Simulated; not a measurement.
# HgI, PBE with spin-orbit coupling: a self-consistent calculation at fixed positions

Program: an electronic-structure code (development build), plane waves with its own PAW datasets. The cell is a known structure type with other elements put in, at an estimated volume. It was generated, and needn't be a real material.

## Input

Lengths are in Å, energies in eV and positions fractional. Keys for the starting density, mixing and convergence are left out.

```yaml
crystal:
  lattice:
    - [3.567833, 0.0, 0.0]
    - [0.0, 3.567833, 0.0]
    - [0.0, 0.0, 4.593389]
  atoms:
    - { symbol: Hg, position: [0.0, 0.0, 0.0] }
    - { symbol: I, position: [0.5, 0.5, 0.5] }
kpoints:
  mp_grid: { grid: [5, 5, 4], shift: [0.0, 0.0, 0.5] }
magnetization:
  noncollinear: true
  spin_orbit: true
scf:
  occupations: { method: fermi_dirac, width: 0.0555 }
hamiltonian:
  pseudopotentials: { kind: paw_fr }
  xc: pbe
basis:
  ecutwfc: 420
```

## Result

- Free energy: -21369.6162 eV per cell, -10684.8081 eV per atom (its zero depends on the PAW datasets)
- Energy extrapolated to zero smearing: -21369.6039 eV per cell
- Valence electrons: 37
- k-points at the start of the run: 12
- Spin: spinor wavefunctions, with every site's spin moment under 0.01 μB

Electrons near each atom are the smooth valence density's integral over a sphere (radii in Å: Hg 1.40, I 1.40). The spheres may overlap, only waves up to 11 Å⁻¹ are summed, and the values aren't ionic charges.

| Atom | Electrons |
|---|---|
| Hg 1 | 18.46 |
| I 2 | 14.99 |

Long-wave Fourier components of the smooth valence density, as its integral over the cell times exp(-iG·r), in electrons:

| h k l | d, Å | Re | Im |
|---|---|---|---|
| 0 0 1 | 4.593 | 2.83 | 0.00 |
| 0 1 0 | 3.568 | 2.67 | 0.00 |
| 1 0 0 | 3.568 | 2.67 | 0.00 |
| 0 1 1 | 2.818 | 21.4 | 0.00 |
| 0 1 -1 | 2.818 | 21.4 | 0.00 |
| 1 0 1 | 2.818 | 21.4 | 0.00 |
| 1 0 -1 | 2.818 | 21.4 | 0.00 |
| 1 1 0 | 2.523 | 19.1 | 0.00 |
| 1 -1 0 | 2.523 | 19.1 | 0.00 |
| 0 0 2 | 2.297 | 17.2 | 0.00 |
| 1 1 1 | 2.211 | 1.68 | 0.00 |
| 1 1 -1 | 2.211 | 1.68 | 0.00 |
| 1 -1 1 | 2.211 | 1.68 | 0.00 |
| 1 -1 -1 | 2.211 | 1.68 | 0.00 |

This state isn't known to be the ground state.
